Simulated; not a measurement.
# AuO2Fe, PBE +U with spin-orbit coupling: a self-consistent calculation at fixed positions

Program: an electronic-structure code (development build), plane waves with its own PAW datasets. The cell is a known structure type with other elements put in, at an estimated volume. It was generated, and needn't be a real material.

## Input

Lengths are in Å, energies in eV and positions fractional. Keys for the starting density, mixing and convergence are left out.

```yaml
crystal:
  lattice:
    - [3.042397, 0.0, 0.0]
    - [-1.521199, 2.634795, 0.0]
    - [-1.521199, 0.878262, 6.203393]
  atoms:
    - { symbol: Au, position: [0.0, 0.0, 0.0] }
    - { symbol: O, position: [0.1112, 0.8888, 0.3336] }
    - { symbol: O, position: [0.8888, 0.1112, 0.6664] }
    - { symbol: Fe, position: [0.5, 0.5, 0.5], spin: 4, spin_axis: [-0.23594, 0.13622, 0.96217] }
kpoints:
  mp_grid: { grid: [7, 7, 3], shift: [0.5, 0.5, 0.0] }
magnetization:
  noncollinear: true
  spin_orbit: true
scf:
  occupations: { method: fermi_dirac, width: 0.0163 }
hamiltonian:
  pseudopotentials: { kind: paw_fr }
  xc: pbe
  hubbard:
    projectors: all-electron-ortho-atomic
    sites: [{ species: Fe, l: d, u_eff: 5.01 }]
basis:
  ecutwfc: 420
```

## Result

- Free energy: -18798.4454 eV per cell, -4699.6114 eV per atom (its zero depends on the PAW datasets)
- Energy extrapolated to zero smearing: -18798.4454 eV per cell
- Valence electrons: 47
- k-points at the start of the run: 74
- Spin: spinor wavefunctions
- Total spin moment of the cell: about (-0.1, 0.1, 5.0) μB

Electrons near each atom are the smooth valence density's integral over a sphere (radii in Å: Au 1.40, O 0.95, Fe 1.40). The spheres may overlap, only waves up to 11 Å⁻¹ are summed, and the values aren't ionic charges. The spin moments are the program's own, under a smooth weight round each atom that overlaps its neighbours', so an atom can show some of a neighbour's spin and they needn't add up to the total.

| Atom | Electrons | Spin moment (x, y, z), μB |
|---|---|---|
| Au 1 | 17.87 | 0.00, 0.00, 0.10 |
| O 2 | 5.73 | -0.01, 0.01, 0.65 |
| O 3 | 5.73 | -0.01, 0.01, 0.65 |
| Fe 4 | 15.70 | -0.09, 0.05, 4.05 |

Eigenvalues of the Hubbard occupation matrices (spin and orbital together):

- Fe 4 3d: 0.06 0.08 0.08 0.30 0.30 0.99 0.99 1.00 1.00 1.00

Long-wave Fourier components of the smooth valence density, as its integral over the cell times exp(-iG·r), in electrons:

| h k l | d, Å | Re | Im |
|---|---|---|---|
| 0 0 1 | 6.203 | -3.22 | 0.00 |
| 0 0 2 | 3.102 | 19.0 | 0.00 |
| 0 1 0 | 2.609 | 6.01 | 0.00 |
| 1 -1 -1 | 2.609 | 6.01 | 0.00 |
| 1 0 0 | 2.609 | 6.01 | 0.00 |
| 0 1 1 | 2.535 | 21.2 | 0.00 |
| 1 -1 0 | 2.535 | 21.2 | 0.00 |
| 1 0 -1 | 2.535 | 21.2 | 0.00 |
| 0 1 -1 | 2.293 | 11.3 | 0.00 |
| 1 -1 -2 | 2.293 | 11.3 | 0.00 |
| 1 0 1 | 2.293 | 11.3 | 0.00 |
| 1 -1 1 | 2.151 | -7.19 | 0.00 |
| 0 1 2 | 2.151 | -7.19 | 0.00 |
| 1 0 -2 | 2.151 | -7.19 | 0.00 |

This state isn't known to be the ground state.
